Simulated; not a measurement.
# Se2SrHo, PBE +U: a self-consistent calculation at fixed positions

Program: an electronic-structure code (development build), plane waves with its own PAW datasets. The cell is a known structure type with other elements put in, then strained and with its atoms displaced. It was generated, and needn't be a real material.

## Input

Lengths are in Å, energies in eV and positions fractional. Keys for the starting density, mixing and convergence are left out.

```yaml
crystal:
  lattice:
    - [2.06413, 3.603863, 0.001619]
    - [-2.068716, 3.606511, 0.004597]
    - [-0.003958, -2.396848, 7.688877]
  atoms:
    - { symbol: Se, position: [0.278017, 0.292862, 0.722361] }
    - { symbol: Se, position: [0.779795, 0.815381, 0.313271] }
    - { symbol: Sr, position: [0.476519, 0.435644, 0.485337] }
    - { symbol: Ho, position: [0.967876, 0.925493, 0.967768] }
kpoints:
  mp_grid: { grid: [5, 5, 3], shift: [0.0, 0.5, 0.5] }
magnetization:
  spin_polarized: true
scf:
  occupations: { method: fermi_dirac }
hamiltonian:
  pseudopotentials: { kind: paw }
  xc: pbe
  hubbard:
    projectors: all-electron-ortho-atomic
    sites: [{ species: Ho, l: f, u: 3.41, j: 0.98 }]
basis:
  ecutwfc: 420
```

## Result

- Free energy: -25807.5934 eV per cell, -6451.8983 eV per atom (its zero depends on the PAW datasets)
- Energy extrapolated to zero smearing: -25807.5905 eV per cell
- Valence electrons: 63
- k-points at the start of the run: 38
- Spin: collinear
- Total spin moment of the cell: about 3.0 μB

Electrons near each atom are the smooth valence density's integral over a sphere (radii in Å: Se 1.40, Sr 1.40, Ho 1.40). The spheres may overlap, only waves up to 11 Å⁻¹ are summed, and the values aren't ionic charges. The spin moments are the program's own, from other spheres that don't overlap.

| Atom | Electrons | Spin moment, μB |
|---|---|---|
| Se 1 | 15.19 | -0.01 |
| Se 2 | 15.23 | -0.01 |
| Sr 3 | 8.42 | 0.00 |
| Ho 4 | 18.92 | 3.00 |

Eigenvalues of the Hubbard occupation matrices (spin up; spin down):

- Ho 4 4f: 0.99 0.99 0.99 1.00 1.00 1.00 1.00; 0.00 0.00 0.00 0.98 0.99 0.99 0.99

Long-wave Fourier components of the smooth valence density, as its integral over the cell times exp(-iG·r), in electrons:

| h k l | d, Å | Re | Im |
|---|---|---|---|
| 0 0 1 | 7.691 | 1.79 | 3.99 |
| 0 0 2 | 3.845 | -0.51 | 12.1 |
| 1 1 -1 | 3.561 | 13.1 | 2.30 |
| 0 1 0 | 3.546 | 9.94 | 4.06 |
| 1 0 0 | 3.541 | 9.38 | 2.19 |
| 1 1 0 | 3.443 | -4.29 | 24.0 |
| 0 1 -1 | 3.424 | -3.18 | 10.8 |
| 1 0 -1 | 3.423 | -2.59 | 1.88 |
| 1 1 -2 | 3.055 | 36.6 | -0.39 |
| 0 1 1 | 3.049 | 33.7 | 1.71 |
| 1 0 1 | 3.043 | 37.7 | 0.38 |
| 1 1 1 | 2.843 | 11.0 | 3.10 |
| 1 0 -2 | 2.831 | 19.8 | -2.02 |
| 0 1 -2 | 2.829 | 18.9 | -1.27 |

This state isn't known to be the ground state. An open f shell has many self-consistent states, and a run often ends in a higher one.
